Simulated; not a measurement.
# Ca4As4Ag4, r2SCAN: a self-consistent calculation at fixed positions

Program: an electronic-structure code (development build), plane waves with its own PAW datasets. The cell is a known structure type with other elements put in, at an estimated volume, with no exact symmetry. It was generated, and needn't be a real material.

## Input

Lengths are in Å, energies in eV and positions fractional. Keys for the starting density, mixing and convergence are left out.

```yaml
crystal:
  lattice:
    - [7.50817872, -0.25551399, 0.029099]
    - [-0.15215465, 4.45560981, 0.09395064]
    - [0.03168469, 0.17179285, 8.4295893]
  atoms:
    - { symbol: Ca, position: [0.025282, 0.202075, 0.698907] }
    - { symbol: Ca, position: [0.502194, 0.844995, 0.158132] }
    - { symbol: Ca, position: [0.522255, 0.232708, 0.783613] }
    - { symbol: Ca, position: [0.020566, 0.758792, 0.329851] }
    - { symbol: As, position: [0.252973, 0.314557, 0.394806] }
    - { symbol: As, position: [0.265693, 0.770489, 0.901266] }
    - { symbol: As, position: [0.756076, 0.229675, 0.148293] }
    - { symbol: As, position: [0.749768, 0.769211, 0.592067] }
    - { symbol: Ag, position: [0.118217, 0.211416, 0.09681] }
    - { symbol: Ag, position: [0.384562, 0.769433, 0.543392] }
    - { symbol: Ag, position: [0.680052, 0.286142, 0.393304] }
    - { symbol: Ag, position: [0.811792, 0.759809, 0.931942] }
kpoints:
  mp_grid: { grid: [3, 4, 2], shift: [0.5, 0.5, 0.5] }
magnetization:
  spin_polarized: false
scf:
  occupations: { method: cold, width: 0.013 }
  lower_state_search: "off"
hamiltonian:
  pseudopotentials: { kind: paw }
  xc: r2scan
basis:
  ecutwfc: 500
```

## Result

- Free energy: -57168.0803 eV per cell, -4764.0067 eV per atom (its zero depends on the PAW datasets)
- Energy extrapolated to zero smearing: -57168.0803 eV per cell
- Valence electrons: 176
- k-points at the start of the run: 12
- Spin: not polarised

Electrons near each atom are the smooth valence density's integral over a sphere (radii in Å: Ca 1.40, As 1.40, Ag 1.40). The spheres may overlap, only waves up to 11 Å⁻¹ are summed, and the values aren't ionic charges.

| Atom | Electrons |
|---|---|
| Ca 1 | 8.36 |
| Ca 2 | 8.57 |
| Ca 3 | 8.37 |
| Ca 4 | 8.47 |
| As 5 | 14.14 |
| As 6 | 14.04 |
| As 7 | 14.49 |
| As 8 | 14.08 |
| Ag 9 | 18.02 |
| Ag 10 | 18.06 |
| Ag 11 | 18.29 |
| Ag 12 | 17.96 |

Long-wave Fourier components of the smooth valence density, as the integral over the cell of the density times exp(-iG·r), in electrons:

| h k l | d, Å | Re | Im |
|---|---|---|---|
| 0 0 1 | 8.424 | -3.70 | -11.3 |
| 1 0 0 | 7.495 | -2.26 | 7.47 |
| 1 0 1 | 5.627 | 22.2 | -3.57 |
| 1 0 -1 | 5.572 | 18.7 | 6.27 |
| 0 1 0 | 4.445 | 10.4 | 0.86 |
| 0 0 2 | 4.212 | 21.5 | 2.84 |
| 0 1 1 | 4.001 | -22.8 | 3.95 |
| 1 -1 0 | 3.943 | -0.07 | 10.0 |
| 0 1 -1 | 3.865 | 43.7 | -2.74 |
| 2 0 0 | 3.747 | -36.9 | -3.26 |
| 1 1 0 | 3.713 | 1.67 | -9.60 |
| 1 0 2 | 3.687 | 2.46 | -7.57 |
| 1 0 -2 | 3.657 | -10.4 | -1.75 |
| 1 -1 -1 | 3.616 | 2.98 | -10.2 |

This state isn't known to be the ground state.
